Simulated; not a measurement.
# S4Tl2Hg2, r2SCAN: a self-consistent calculation at fixed positions

Program: an electronic-structure code (development build), plane waves with its own PAW datasets. The cell is a known structure type with other elements put in, at an estimated volume. It was generated, and needn't be a real material.

## Input

Lengths are in Å, energies in eV and positions fractional. Keys for the starting density, mixing and convergence are left out.

```yaml
crystal:
  lattice:
    - [0.0, 5.590909, 0.0]
    - [6.096534, -2.795454, 0.0]
    - [3.417929, 0.0, -6.383779]
  atoms:
    - { symbol: S, position: [0.5357, 0.0714, 0.7101] }
    - { symbol: S, position: [0.4643, 0.9286, 0.2899] }
    - { symbol: Tl, position: [0.1752, 0.3504, 0.3686] }
    - { symbol: Tl, position: [0.8248, 0.6496, 0.6314] }
    - { symbol: Hg, position: [0.2493, 0.0, 0.0] }
    - { symbol: Hg, position: [0.7507, 0.0, 0.0] }
    - { symbol: S, position: [0.1783, 0.3566, 0.9093] }
    - { symbol: S, position: [0.8217, 0.6434, 0.0907] }
kpoints:
  mp_grid: { grid: [4, 4, 3], shift: [0.0, 0.5, 0.0] }
magnetization:
  spin_polarized: false
scf:
  occupations: { method: cold, width: 0.1914 }
  lower_state_search: "off"
hamiltonian:
  pseudopotentials: { kind: paw }
  xc: r2scan
basis:
  ecutwfc: 500
```

## Result

- Free energy: -54194.2079 eV per cell, -6774.2760 eV per atom (its zero depends on the PAW datasets)
- Energy extrapolated to zero smearing: -54194.2067 eV per cell
- Valence electrons: 90
- k-points at the start of the run: 16
- Spin: not polarised

Electrons near each atom are the smooth valence density's integral over a sphere (radii in Å: S 1.32, Tl 1.40, Hg 1.40). The spheres may overlap, only waves up to 11 Å⁻¹ are summed, and the values aren't ionic charges.

| Atom | Electrons |
|---|---|
| S 1 | 5.31 |
| S 2 | 5.31 |
| Tl 3 | 11.10 |
| Tl 4 | 11.10 |
| Hg 5 | 18.96 |
| Hg 6 | 18.96 |
| S 7 | 5.31 |
| S 8 | 5.31 |

Long-wave Fourier components of the smooth valence density, as its integral over the cell times exp(-iG·r), in electrons:

| h k l | d, Å | Re | Im |
|---|---|---|---|
| 0 0 1 | 6.384 | 26.6 | 0.00 |
| 0 1 1 | 5.622 | 31.1 | 0.00 |
| 0 1 0 | 5.375 | 24.3 | 0.00 |
| 1 0 0 | 4.960 | 4.26 | 0.00 |
| 1 -1 0 | 4.960 | 4.26 | 0.00 |
| 1 0 1 | 4.410 | -10.5 | 0.00 |
| 1 -1 -1 | 4.410 | -10.5 | 0.00 |
| 0 1 2 | 3.587 | 38.3 | 0.00 |
| 1 0 -1 | 3.559 | 7.99 | 0.00 |
| 1 -1 1 | 3.559 | 7.99 | 0.00 |
| 0 1 -1 | 3.397 | 32.8 | 0.00 |
| 1 1 1 | 3.276 | 3.79 | 0.00 |
| 1 -2 -1 | 3.276 | 3.79 | 0.00 |
| 0 0 2 | 3.192 | 22.3 | 0.00 |

This state isn't known to be the ground state.
